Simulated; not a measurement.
# Hf2Si2Se2, a composed functional: a self-consistent calculation at fixed positions

Program: an electronic-structure code (development build), plane waves with its own PAW datasets. The cell matches entry 1538433 of the Crystallography Open Database, at 1.047 times its volume per atom.

## Input

Lengths are in Å, energies in eV and positions fractional. Keys for the starting density, mixing and convergence are left out.

```yaml
crystal:
  lattice:
    - [3.68640546, 0.0, 0.0]
    - [0.0, 3.68640546, 0.0]
    - [0.0, 0.0, 8.44928194]
  atoms:
    - { symbol: Hf, position: [0.0, 0.5, 0.259] }
    - { symbol: Hf, position: [0.5, 0.0, 0.741] }
    - { symbol: Si, position: [0.0, 0.0, 0.0] }
    - { symbol: Si, position: [0.5, 0.5, 0.0] }
    - { symbol: Se, position: [0.0, 0.5, 0.615] }
    - { symbol: Se, position: [0.5, 0.0, 0.385] }
kpoints:
  mp_grid: { grid: [5, 5, 2], shift: [0.0, 0.0, 0.5] }
magnetization:
  spin_polarized: false
scf:
  occupations: { method: fermi_dirac }
  lower_state_search: "off"
hamiltonian:
  pseudopotentials: { kind: paw }
  xc: { exchange: { rpbe: 0.2, slater: 0.8 }, correlation: pbesol }
basis:
  ecutwfc: 420
```

## Result

- Free energy: -42923.3727 eV per cell, -7153.8954 eV per atom (its zero depends on the PAW datasets)
- Energy extrapolated to zero smearing: -42923.3434 eV per cell
- Valence electrons: 92
- k-points at the start of the run: 6
- Spin: not polarised

Electrons near each atom are the smooth valence density's integral over a sphere (radii in Å: Hf 1.40, Si 1.40, Se 1.40). The spheres may overlap, only waves up to 11 Å⁻¹ are summed, and the values aren't ionic charges.

| Atom | Electrons |
|---|---|
| Hf 1 | 23.92 |
| Hf 2 | 23.92 |
| Si 3 | 3.42 |
| Si 4 | 3.42 |
| Se 5 | 15.10 |
| Se 6 | 15.10 |

Long-wave Fourier components of the smooth valence density, as its integral over the cell times exp(-iG·r), in electrons:

| h k l | d, Å | Re | Im |
|---|---|---|---|
| 0 0 1 | 8.449 | -18.6 | 0.00 |
| 0 0 2 | 4.225 | -33.7 | 0.00 |
| 0 1 1 | 3.379 | 0.00 | 21.8 |
| 0 1 -1 | 3.379 | 0.00 | -21.8 |
| 1 0 1 | 3.379 | 0.00 | -21.8 |
| 1 0 -1 | 3.379 | 0.00 | 21.8 |
| 0 0 3 | 2.816 | 18.8 | 0.00 |
| 0 1 2 | 2.778 | 0.00 | 16.8 |
| 0 1 -2 | 2.778 | 0.00 | -16.8 |
| 1 0 2 | 2.778 | 0.00 | -16.8 |
| 1 0 -2 | 2.778 | 0.00 | 16.8 |
| 1 1 0 | 2.607 | -49.7 | 0.00 |
| 1 -1 0 | 2.607 | -49.7 | 0.00 |
| 1 1 1 | 2.491 | 16.9 | 0.00 |

This state isn't known to be the ground state.
